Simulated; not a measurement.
# Zr6In2O4Rh2, r2SCAN: a self-consistent calculation at fixed positions

Program: an electronic-structure code (development build), plane waves with its own PAW datasets. The cell is a stack of two films. It was generated, and needn't be a real material.

## Input

Lengths are in Å, energies in eV and positions fractional. Keys for the starting density, mixing and convergence are left out.

```yaml
crystal:
  lattice:
    - [4.453201, -0.061944, 0.085813]
    - [-0.061944, 4.438274, -0.083269]
    - [0.236226, -0.229223, 12.233765]
  atoms:
    - { symbol: Zr, position: [0.716628, 0.084029, 0.27392] }
    - { symbol: Zr, position: [0.710013, 0.085072, 0.628555] }
    - { symbol: Zr, position: [0.704839, 0.607487, 0.095477] }
    - { symbol: Zr, position: [0.698976, 0.575431, 0.451865] }
    - { symbol: Zr, position: [0.199102, 0.573761, 0.268658] }
    - { symbol: Zr, position: [0.230709, 0.559874, 0.620142] }
    - { symbol: In, position: [0.193751, 0.091389, 0.088927] }
    - { symbol: In, position: [0.195598, 0.085344, 0.450244] }
    - { symbol: O, position: [0.334757, 0.748486, 0.799932] }
    - { symbol: O, position: [0.207825, 0.232801, 0.920759] }
    - { symbol: O, position: [0.70916, 0.104108, 0.798652] }
    - { symbol: O, position: [0.803472, 0.608174, 0.926141] }
    - { symbol: Rh, position: [0.00404, 0.42158, 0.800753] }
    - { symbol: Rh, position: [0.495003, 0.92547, 0.92471] }
kpoints:
  mp_grid: { grid: [4, 4, 2], shift: [0.5, 0.0, 0.0] }
magnetization:
  spin_polarized: false
scf:
  occupations: { method: fermi_dirac }
  lower_state_search: "off"
hamiltonian:
  pseudopotentials: { kind: paw }
  xc: r2scan
basis:
  ecutwfc: 500
```

## Result

- Free energy: -51494.9338 eV per cell, -3678.2096 eV per atom (its zero depends on the PAW datasets)
- Energy extrapolated to zero smearing: -51494.7562 eV per cell
- Valence electrons: 156
- k-points at the start of the run: 16
- Spin: not polarised

Electrons near each atom are the smooth valence density's integral over a sphere (radii in Å: Zr 1.40, In 1.40, O 0.95, Rh 1.40). The spheres may overlap, only waves up to 11 Å⁻¹ are summed, and the values aren't ionic charges.

| Atom | Electrons |
|---|---|
| Zr 1 | 10.12 |
| Zr 2 | 10.11 |
| Zr 3 | 10.07 |
| Zr 4 | 10.15 |
| Zr 5 | 10.11 |
| Zr 6 | 10.20 |
| In 7 | 11.76 |
| In 8 | 11.76 |
| O 9 | 5.70 |
| O 10 | 5.71 |
| O 11 | 5.77 |
| O 12 | 5.75 |
| Rh 13 | 16.85 |
| Rh 14 | 17.01 |

Long-wave Fourier components of the smooth valence density, as its integral over the cell times exp(-iG·r), in electrons:

| h k l | d, Å | Re | Im |
|---|---|---|---|
| 0 0 1 | 12.221 | 11.9 | 13.0 |
| 0 0 2 | 6.110 | 0.76 | 15.3 |
| 1 0 0 | 4.449 | 0.74 | -2.86 |
| 0 1 0 | 4.435 | 2.55 | -3.16 |
| 1 0 1 | 4.233 | -5.78 | 1.62 |
| 0 1 -1 | 4.219 | 3.61 | 8.57 |
| 1 0 -1 | 4.131 | -4.46 | -2.09 |
| 0 1 1 | 4.120 | 8.55 | -0.17 |
| 0 0 3 | 4.074 | -11.7 | 4.43 |
| 1 0 2 | 3.663 | -11.9 | -5.26 |
| 0 1 -2 | 3.653 | 12.2 | 2.52 |
| 1 0 -2 | 3.534 | -11.4 | -1.46 |
| 0 1 2 | 3.528 | 10.7 | 6.86 |
| 1 -1 0 | 3.184 | -15.0 | 13.0 |

This state isn't known to be the ground state.
